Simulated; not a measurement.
# Cd2Se2Sn4Ni4Y4, PBE +U: a self-consistent calculation at fixed positions

Program: an electronic-structure code (development build), plane waves with its own PAW datasets. The cell is a stack of two films. It was generated, and needn't be a real material.

## Input

Lengths are in Å, energies in eV and positions fractional. Keys for the starting density, mixing and convergence are left out.

```yaml
crystal:
  lattice:
    - [7.451812, -0.04803, -0.049139]
    - [0.028593, -4.266181, -0.044796]
    - [-0.077286, 0.118352, 11.445165]
  atoms:
    - { symbol: Cd, position: [0.264907, 0.866515, 0.080073] }
    - { symbol: Cd, position: [0.769315, 0.409702, 0.20627] }
    - { symbol: Se, position: [0.676133, 0.913222, 0.104219] }
    - { symbol: Se, position: [0.117461, 0.382028, 0.195356] }
    - { symbol: Sn, position: [0.970002, 0.040778, 0.778987] }
    - { symbol: Sn, position: [0.464106, 0.660751, 0.71137] }
    - { symbol: Sn, position: [0.646752, 0.129441, 0.449292] }
    - { symbol: Sn, position: [0.142206, 0.598513, 0.359841] }
    - { symbol: Ni, position: [0.620166, 0.081381, 0.725476] }
    - { symbol: Ni, position: [0.113429, 0.625683, 0.788069] }
    - { symbol: Ni, position: [0.941377, 0.141387, 0.402098] }
    - { symbol: Ni, position: [0.466534, 0.566642, 0.425302] }
    - { symbol: "Y", position: [0.243558, 0.141618, 0.59575] }
    - { symbol: "Y", position: [0.75592, 0.63896, 0.905351] }
    - { symbol: "Y", position: [0.355166, 0.15171, 0.895151] }
    - { symbol: "Y", position: [0.866777, 0.564974, 0.559968] }
kpoints:
  mp_grid: { grid: [3, 4, 2], shift: [0.0, 0.5, 0.0] }
magnetization:
  spin_polarized: false
scf:
  occupations: { method: fermi_dirac }
  lower_state_search: "off"
hamiltonian:
  pseudopotentials: { kind: paw }
  xc: pbe
  hubbard:
    projectors: all-electron-ortho-atomic
    sites: [{ species: Ni, l: d, u_eff: 6.56 }]
basis:
  ecutwfc: 420
```

## Result

- Free energy: -90285.5060 eV per cell, -5642.8441 eV per atom (its zero depends on the PAW datasets)
- Energy extrapolated to zero smearing: -90285.3538 eV per cell
- Valence electrons: 244
- k-points at the start of the run: 12
- Spin: not polarised

Electrons near each atom are the smooth valence density's integral over a sphere (radii in Å: Cd 1.40, Se 1.40, Sn 1.40, Ni 1.38, Y 1.40). The spheres may overlap, only waves up to 11 Å⁻¹ are summed, and the values aren't ionic charges.

| Atom | Electrons |
|---|---|
| Cd 1 | 18.85 |
| Cd 2 | 18.83 |
| Se 3 | 15.17 |
| Se 4 | 15.51 |
| Sn 5 | 12.83 |
| Sn 6 | 12.67 |
| Sn 7 | 12.54 |
| Sn 8 | 12.79 |
| Ni 9 | 18.03 |
| Ni 10 | 18.14 |
| Ni 11 | 17.98 |
| Ni 12 | 17.71 |
| Y 13 | 8.89 |
| Y 14 | 8.95 |
| Y 15 | 8.96 |
| Y 16 | 8.95 |

Eigenvalues of the Hubbard occupation matrices (for one spin):

- Ni 9 3d: 0.89 0.91 0.92 0.93 0.94
- Ni 10 3d: 0.90 0.91 0.92 0.93 0.94
- Ni 11 3d: 0.90 0.91 0.92 0.94 0.94
- Ni 12 3d: 0.88 0.90 0.92 0.95 0.96

Long-wave Fourier components of the smooth valence density, as its integral over the cell times exp(-iG·r), in electrons:

| h k l | d, Å | Re | Im |
|---|---|---|---|
| 0 0 1 | 11.443 | -12.4 | -2.17 |
| 1 0 0 | 7.451 | 6.19 | 5.69 |
| 1 0 -1 | 6.282 | -4.99 | 3.57 |
| 1 0 1 | 6.207 | 8.16 | -22.0 |
| 0 0 2 | 5.721 | -27.7 | 4.68 |
| 1 0 -2 | 4.567 | -22.5 | -16.3 |
| 1 0 2 | 4.509 | -17.1 | 11.0 |
| 0 1 0 | 4.265 | -2.18 | 0.68 |
| 0 1 -1 | 4.024 | 29.7 | -1.07 |
| 0 1 1 | 3.970 | -0.13 | 42.8 |
| 0 0 3 | 3.814 | -28.5 | -68.0 |
| 2 0 0 | 3.725 | -10.2 | -27.2 |
| 1 1 0 | 3.722 | 11.4 | 1.28 |
| 1 -1 0 | 3.681 | -31.7 | 25.6 |

This state isn't known to be the ground state.
